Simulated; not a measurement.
# ZnCa2N2, HSE06: a self-consistent calculation at fixed positions

Program: an electronic-structure code (development build), plane waves with its own PAW datasets. The cell is strained, with displaced atoms. It was generated, and needn't be a real material.

## Input

Lengths are in Å, energies in eV and positions fractional. Keys for the starting density, mixing and convergence are left out.

```yaml
crystal:
  lattice:
    - [-0.026441, 3.590739, 0.021809]
    - [3.675076, -0.026441, -0.018439]
    - [1.856884, 1.743631, -6.474886]
  atoms:
    - { symbol: Zn, position: [0.041243, 0.01185, 0.990841] }
    - { symbol: Ca, position: [0.347282, 0.395349, 0.351216] }
    - { symbol: Ca, position: [0.668629, 0.671392, 0.708531] }
    - { symbol: "N", position: [0.135452, 0.166752, 0.686107] }
    - { symbol: "N", position: [0.879505, 0.825993, 0.294749] }
kpoints:
  mp_grid: { grid: [3, 3, 2], shift: [0, 0, 0] }
magnetization:
  spin_polarized: false
scf:
  occupations: { method: fermi_dirac, width: 0.0563 }
hamiltonian:
  pseudopotentials: { kind: paw }
  xc: hse06
basis:
  ecutwfc: 420
```

## Result

The hybrid ran on the mesh above. Its free energy and density were then corrected to a 5×5×3 mesh, by adding the change that a PBE run showed between the two meshes.

- Free energy: -7724.2990 eV per cell, -1544.8598 eV per atom (its zero depends on the PAW datasets)
- Valence electrons: 42
- k-points at the start of the run: 10
- Spin: not polarised

Electrons near each atom are the smooth valence density's integral over a sphere (radii in Å: Zn 1.40, Ca 1.40, N 1.02). The spheres may overlap, only waves up to 11 Å⁻¹ are summed, and the values aren't ionic charges.

| Atom | Electrons |
|---|---|
| Zn 1 | 11.53 |
| Ca 2 | 8.68 |
| Ca 3 | 8.51 |
| N 4 | 4.78 |
| N 5 | 4.71 |

Long-wave Fourier components of the smooth valence density, as the integral over the cell of the density times exp(-iG·r), in electrons:

| h k l | d, Å | Re | Im |
|---|---|---|---|
| 0 0 1 | 6.476 | 0.33 | 1.73 |
| 0 1 1 | 3.544 | 9.74 | 2.37 |
| 0 1 0 | 3.526 | 4.91 | 1.06 |
| 1 0 0 | 3.470 | 7.58 | -2.29 |
| 1 0 1 | 3.449 | 5.92 | -0.14 |
| 0 0 2 | 3.238 | -4.38 | 3.01 |
| 0 1 2 | 2.812 | 11.0 | -6.44 |
| 0 1 -1 | 2.785 | 11.8 | -1.05 |
| 1 0 -1 | 2.777 | 12.2 | -0.44 |
| 1 0 2 | 2.744 | 11.1 | -5.91 |
| 1 -1 0 | 2.587 | 22.9 | -0.29 |
| 1 1 1 | 2.550 | 21.8 | -5.98 |
| 1 -1 -1 | 2.415 | 1.92 | -3.47 |
| 1 -1 1 | 2.389 | 1.40 | -0.78 |

This state isn't known to be the ground state.
